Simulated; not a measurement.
# Mn2Se4Cs4, PBE: a self-consistent calculation at fixed positions

Program: an electronic-structure code (development build), plane waves with its own PAW datasets. The cell is a known structure type with other elements put in, at an estimated volume. It was generated, and needn't be a real material.

## Input

Lengths are in Å, energies in eV and positions fractional. Keys for the starting density, mixing and convergence are left out.

```yaml
crystal:
  lattice:
    - [0.0, 0.0, 6.576396]
    - [7.377825, 0.0, 0.0]
    - [3.688912, 6.724336, -3.288198]
  atoms:
    - { symbol: Mn, position: [0.25, 0.0, 0.0] }
    - { symbol: Mn, position: [0.75, 0.0, 0.0] }
    - { symbol: Se, position: [0.8965, 0.2988, 0.793] }
    - { symbol: Se, position: [0.1035, 0.7012, 0.207] }
    - { symbol: Se, position: [0.6035, 0.0918, 0.207] }
    - { symbol: Se, position: [0.3965, 0.9082, 0.793] }
    - { symbol: Cs, position: [0.1478, 0.1972, 0.2956] }
    - { symbol: Cs, position: [0.8522, 0.8028, 0.7044] }
    - { symbol: Cs, position: [0.3522, 0.4928, 0.7044] }
    - { symbol: Cs, position: [0.6478, 0.5072, 0.2956] }
kpoints:
  mp_grid: { grid: [3, 3, 3], shift: [0.0, 0.0, 0.0] }
magnetization:
  spin_polarized: false
scf:
  occupations: { method: fermi_dirac }
  lower_state_search: "off"
hamiltonian:
  pseudopotentials: { kind: paw }
  xc: pbe
basis:
  ecutwfc: 420
```

## Result

- Free energy: -52361.4472 eV per cell, -5236.1447 eV per atom (its zero depends on the PAW datasets)
- Energy extrapolated to zero smearing: -52361.2026 eV per cell
- Valence electrons: 130
- k-points at the start of the run: 8
- Spin: not polarised

Electrons near each atom are the smooth valence density's integral over a sphere (radii in Å: Mn 1.40, Se 1.40, Cs 1.40). The spheres may overlap, only waves up to 11 Å⁻¹ are summed, and the values aren't ionic charges.

| Atom | Electrons |
|---|---|
| Mn 1 | 14.18 |
| Mn 2 | 14.18 |
| Se 3 | 15.03 |
| Se 4 | 15.03 |
| Se 5 | 15.03 |
| Se 6 | 15.03 |
| Cs 7 | 6.71 |
| Cs 8 | 6.71 |
| Cs 9 | 6.71 |
| Cs 10 | 6.71 |

Long-wave Fourier components of the smooth valence density, as its integral over the cell times exp(-iG·r), in electrons:

| h k l | d, Å | Re | Im |
|---|---|---|---|
| 0 0 1 | 6.724 | 35.5 | 0.00 |
| 0 1 0 | 6.468 | 34.0 | 0.00 |
| 0 1 1 | 6.468 | 34.0 | 0.00 |
| 1 1 1 | 3.965 | 31.5 | 0.00 |
| 1 -1 0 | 3.965 | -31.5 | 0.00 |
| 1 1 -1 | 3.965 | -31.5 | 0.00 |
| 1 -1 -2 | 3.965 | 31.5 | 0.00 |
| 0 1 -1 | 3.831 | 26.4 | 0.00 |
| 0 1 2 | 3.831 | 26.4 | 0.00 |
| 0 2 1 | 3.689 | -21.3 | 0.00 |
| 0 0 2 | 3.362 | -30.6 | 0.00 |
| 2 0 -1 | 3.288 | 38.6 | 0.00 |
| 0 2 0 | 3.234 | 13.4 | 0.00 |
| 0 2 2 | 3.234 | 13.4 | 0.00 |

This state isn't known to be the ground state.
